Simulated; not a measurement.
# Mn2, PBE: a self-consistent calculation at fixed positions

Program: an electronic-structure code (development build), plane waves with its own PAW datasets. The cell is a known structure type with other elements put in, at an estimated volume. It was generated, and needn't be a real material.

## Input

Lengths are in Å, energies in eV and positions fractional. Keys for the starting density, mixing and convergence are left out.

```yaml
crystal:
  lattice:
    - [2.68245164, 0.0, 0.0]
    - [-1.34122582, 2.32307127, 0.0]
    - [0.0, 0.0, 4.34557166]
  atoms:
    - { symbol: Mn, position: [0.333333333, 0.666666667, 0.25], spin: 2.51, spin_axis: [0.0, 0.0, 1.0] }
    - { symbol: Mn, position: [0.666666667, 0.333333333, 0.75], spin: 2.51, spin_axis: [0.86603, 0.0, 0.5] }
kpoints:
  mp_grid: { grid: [8, 8, 4], shift: [0.0, 0.0, 0.0] }
magnetization:
  noncollinear: true
  spin_orbit: false
scf:
  occupations: { method: fermi_dirac }
hamiltonian:
  pseudopotentials: { kind: paw }
  xc: pbe
basis:
  ecutwfc: 420
```

## Result

The moments were held by a constraint that the input above leaves out: spin_locking {"lock_directions": true}.

- Free energy: -7796.7707 eV per cell, -3898.3854 eV per atom (its zero depends on the PAW datasets)
- Energy extrapolated to zero smearing: -7796.7026 eV per cell
- Valence electrons: 30
- k-points at the start of the run: 30
- Spin: spinor wavefunctions
- Total spin moment of the cell: about (0.0, 0.0, 0.0) μB

Electrons near each atom are the smooth valence density's integral over a sphere (radii in Å: Mn 1.40). The spheres may overlap, only waves up to 11 Å⁻¹ are summed, and the values aren't ionic charges. The spin moments are the program's own, under a smooth weight round each atom that overlaps its neighbours', so an atom can show some of a neighbour's spin and they needn't add up to the total.

| Atom | Electrons | Spin moment (x, y, z), μB |
|---|---|---|
| Mn 1 | 14.54 | 0.00, 0.00, 0.01 |
| Mn 2 | 14.54 | 0.01, 0.00, 0.01 |

Long-wave Fourier components of the smooth valence density, as its integral over the cell times exp(-iG·r), in electrons:

| h k l | d, Å | Re | Im |
|---|---|---|---|
| 0 1 0 | 2.323 | -8.55 | 0.00 |
| 1 0 0 | 2.323 | -8.55 | 0.00 |
| 1 -1 0 | 2.323 | -8.55 | 0.00 |
| 0 0 2 | 2.173 | -16.1 | 0.00 |
| 0 1 1 | 2.049 | 13.2 | 0.00 |
| 0 1 -1 | 2.049 | -13.2 | 0.00 |
| 1 0 1 | 2.049 | -13.2 | 0.00 |
| 1 0 -1 | 2.049 | 13.2 | 0.00 |
| 1 -1 1 | 2.049 | 13.2 | 0.00 |
| 1 -1 -1 | 2.049 | -13.2 | 0.00 |
| 0 1 2 | 1.587 | 5.64 | 0.00 |
| 0 1 -2 | 1.587 | 5.64 | 0.00 |
| 1 0 2 | 1.587 | 5.64 | 0.00 |
| 1 0 -2 | 1.587 | 5.64 | 0.00 |
